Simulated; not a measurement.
# Mo2O8Br2Na2, r2SCAN: a self-consistent calculation at fixed positions

Program: an electronic-structure code (development build), plane waves with its own PAW datasets. The cell is a known structure type with other elements put in, then strained and with its atoms displaced. It was generated, and needn't be a real material.

## Input

Lengths are in Å, energies in eV and positions fractional. Keys for the starting density, mixing and convergence are left out.

```yaml
crystal:
  lattice:
    - [6.910759, -0.003918, 0.002867]
    - [-0.003918, 6.911328, -0.007384]
    - [0.002183, -0.005621, 5.260549]
  atoms:
    - { symbol: Mo, position: [0.748578, 0.258716, 0.993769] }
    - { symbol: Mo, position: [0.257573, 0.745435, 0.986896] }
    - { symbol: O, position: [0.254456, 0.966979, 0.209335] }
    - { symbol: O, position: [0.537913, 0.243455, 0.19696] }
    - { symbol: O, position: [0.261292, 0.545417, 0.211633] }
    - { symbol: O, position: [0.965428, 0.253193, 0.202837] }
    - { symbol: O, position: [0.751115, 0.033958, 0.802985] }
    - { symbol: O, position: [0.044615, 0.740775, 0.798199] }
    - { symbol: O, position: [0.751287, 0.460082, 0.790014] }
    - { symbol: O, position: [0.45123, 0.753248, 0.792933] }
    - { symbol: Br, position: [0.250436, 0.252193, 0.713004] }
    - { symbol: Br, position: [0.755147, 0.755434, 0.291124] }
    - { symbol: Na, position: [0.251066, 0.25277, 0.27196] }
    - { symbol: Na, position: [0.748744, 0.758193, 0.728581] }
kpoints:
  mp_grid: { grid: [3, 3, 4], shift: [0.5, 0.5, 0.0] }
magnetization:
  spin_polarized: false
scf:
  occupations: { method: methfessel_paxton, width: 0.0276 }
  lower_state_search: "off"
hamiltonian:
  pseudopotentials: { kind: paw }
  xc: r2scan
total_charge: -1
basis:
  ecutwfc: 500
```

## Result

- Free energy: -23038.4112 eV per cell, -1645.6008 eV per atom (its zero depends on the PAW datasets)
- Energy extrapolated to zero smearing: -23038.4109 eV per cell
- Valence electrons: 109
- k-points at the start of the run: 19
- Spin: not polarised

Electrons near each atom are the smooth valence density's integral over a sphere (radii in Å: Mo 1.40, O 0.95, Br 1.40, Na 1.40). The spheres may overlap, only waves up to 11 Å⁻¹ are summed, and the values aren't ionic charges.

| Atom | Electrons |
|---|---|
| Mo 1 | 13.91 |
| Mo 2 | 14.20 |
| O 3 | 5.55 |
| O 4 | 5.66 |
| O 5 | 5.65 |
| O 6 | 5.61 |
| O 7 | 5.64 |
| O 8 | 5.70 |
| O 9 | 5.72 |
| O 10 | 5.82 |
| Br 11 | 5.98 |
| Br 12 | 5.98 |
| Na 13 | 9.31 |
| Na 14 | 9.24 |

Long-wave Fourier components of the smooth valence density, as its integral over the cell times exp(-iG·r), in electrons:

| h k l | d, Å | Re | Im |
|---|---|---|---|
| 0 1 0 | 6.911 | -0.53 | 0.16 |
| 1 0 0 | 6.911 | -1.01 | -0.71 |
| 0 0 1 | 5.261 | 29.4 | 1.29 |
| 1 -1 0 | 4.890 | -6.75 | 0.92 |
| 1 1 0 | 4.884 | 5.75 | 0.16 |
| 0 1 -1 | 4.190 | 21.5 | -0.27 |
| 1 0 1 | 4.188 | -21.5 | 0.58 |
| 1 0 -1 | 4.184 | 20.2 | -0.02 |
| 0 1 1 | 4.182 | -22.3 | -0.62 |
| 1 -1 1 | 3.585 | -24.2 | -1.73 |
| 1 1 -1 | 3.581 | 23.7 | -1.32 |
| 1 -1 -1 | 3.578 | -23.7 | 1.87 |
| 1 1 1 | 3.578 | 23.5 | 1.14 |
| 0 2 0 | 3.456 | -40.2 | 0.82 |

This state isn't known to be the ground state.
